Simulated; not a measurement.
# Ta12S2, a composed functional: a self-consistent calculation at fixed positions

Program: an electronic-structure code (development build), plane waves with its own PAW datasets. The cell is a slab in vacuum. It was generated, and needn't be a real material.

## Input

Lengths are in Å, energies in eV and positions fractional. Keys for the starting density, mixing and convergence are left out.

```yaml
crystal:
  lattice:
    - [5.350395, 0.0, 0.0]
    - [-0.885748, 7.636523, 0.0]
    - [0.0, 0.0, 22.52392941]
  atoms:
    - { symbol: Ta, position: [0.59377, 0.505673, 0.48850599] }
    - { symbol: Ta, position: [0.694308, 0.207556, 0.42341146] }
    - { symbol: S, position: [0.460377, 0.195352, 0.51661262] }
    - { symbol: S, position: [0.89369, 0.509447, 0.40073635] }
    - { symbol: Ta, position: [0.626539, 0.878424, 0.53136401] }
    - { symbol: Ta, position: [0.621224, 0.787104, 0.39259291] }
    - { symbol: Ta, position: [0.572321, 0.258749, 0.62262357] }
    - { symbol: Ta, position: [0.213994, 0.958737, 0.59046531] }
    - { symbol: Ta, position: [0.831862, 0.617825, 0.60175071] }
    - { symbol: Ta, position: [0.275346, 0.376841, 0.37737643] }
    - { symbol: Ta, position: [0.095748, 0.298167, 0.54185088] }
    - { symbol: Ta, position: [0.343271, 0.608516, 0.60373934] }
    - { symbol: Ta, position: [0.152484, 0.007975, 0.44421336] }
    - { symbol: Ta, position: [0.131112, 0.690564, 0.48892321] }
kpoints:
  mp_grid: { grid: [4, 3, 1], shift: [0.0, 0.0, 0.0] }
magnetization:
  spin_polarized: false
scf:
  occupations: { method: gaussian, width: 0.0734 }
  lower_state_search: "off"
hamiltonian:
  pseudopotentials: { kind: paw }
  xc: { exchange: r2scan, correlation: pbesol }
efield:
  axis: 3
  dipole_correction: true
  amplitude: 0.071
basis:
  ecutwfc: 500
```

## Result

- Free energy: -121278.6569 eV per cell, -8662.7612 eV per atom (its zero depends on the PAW datasets)
- Energy extrapolated to zero smearing: -121278.6337 eV per cell
- Valence electrons: 168
- k-points at the start of the run: 7
- Spin: not polarised

Electrons near each atom are the smooth valence density's integral over a sphere (radii in Å: Ta 1.40, S 1.32). The spheres may overlap, only waves up to 11 Å⁻¹ are summed, and the values aren't ionic charges.

| Atom | Electrons |
|---|---|
| Ta 1 | 11.22 |
| Ta 2 | 11.13 |
| S 3 | 5.99 |
| S 4 | 5.62 |
| Ta 5 | 11.03 |
| Ta 6 | 10.74 |
| Ta 7 | 10.93 |
| Ta 8 | 11.09 |
| Ta 9 | 11.21 |
| Ta 10 | 10.89 |
| Ta 11 | 11.10 |
| Ta 12 | 11.25 |
| Ta 13 | 10.96 |
| Ta 14 | 11.11 |

Long-wave Fourier components of the smooth valence density, as its integral over the cell times exp(-iG·r), in electrons:

| h k l | d, Å | Re | Im |
|---|---|---|---|
| 0 0 1 | 22.524 | -144 | 5.16 |
| 0 0 2 | 11.262 | 85.6 | -7.99 |
| 0 1 0 | 7.636 | -12.2 | 1.60 |
| 0 0 3 | 7.508 | -20.7 | 7.49 |
| 0 1 1 | 7.232 | 4.61 | -3.84 |
| 0 1 -1 | 7.232 | 12.5 | -1.28 |
| 0 1 2 | 6.321 | 6.57 | 7.03 |
| 0 1 -2 | 6.321 | -6.90 | 1.87 |
| 0 0 4 | 5.631 | -23.4 | -4.33 |
| 0 1 3 | 5.354 | -14.4 | -8.94 |
| 0 1 -3 | 5.354 | 0.54 | -1.74 |
| 1 0 0 | 5.315 | -15.1 | -5.62 |
| 1 0 1 | 5.173 | 14.3 | 3.16 |
| 1 0 -1 | 5.173 | 8.50 | 6.82 |

This state isn't known to be the ground state.
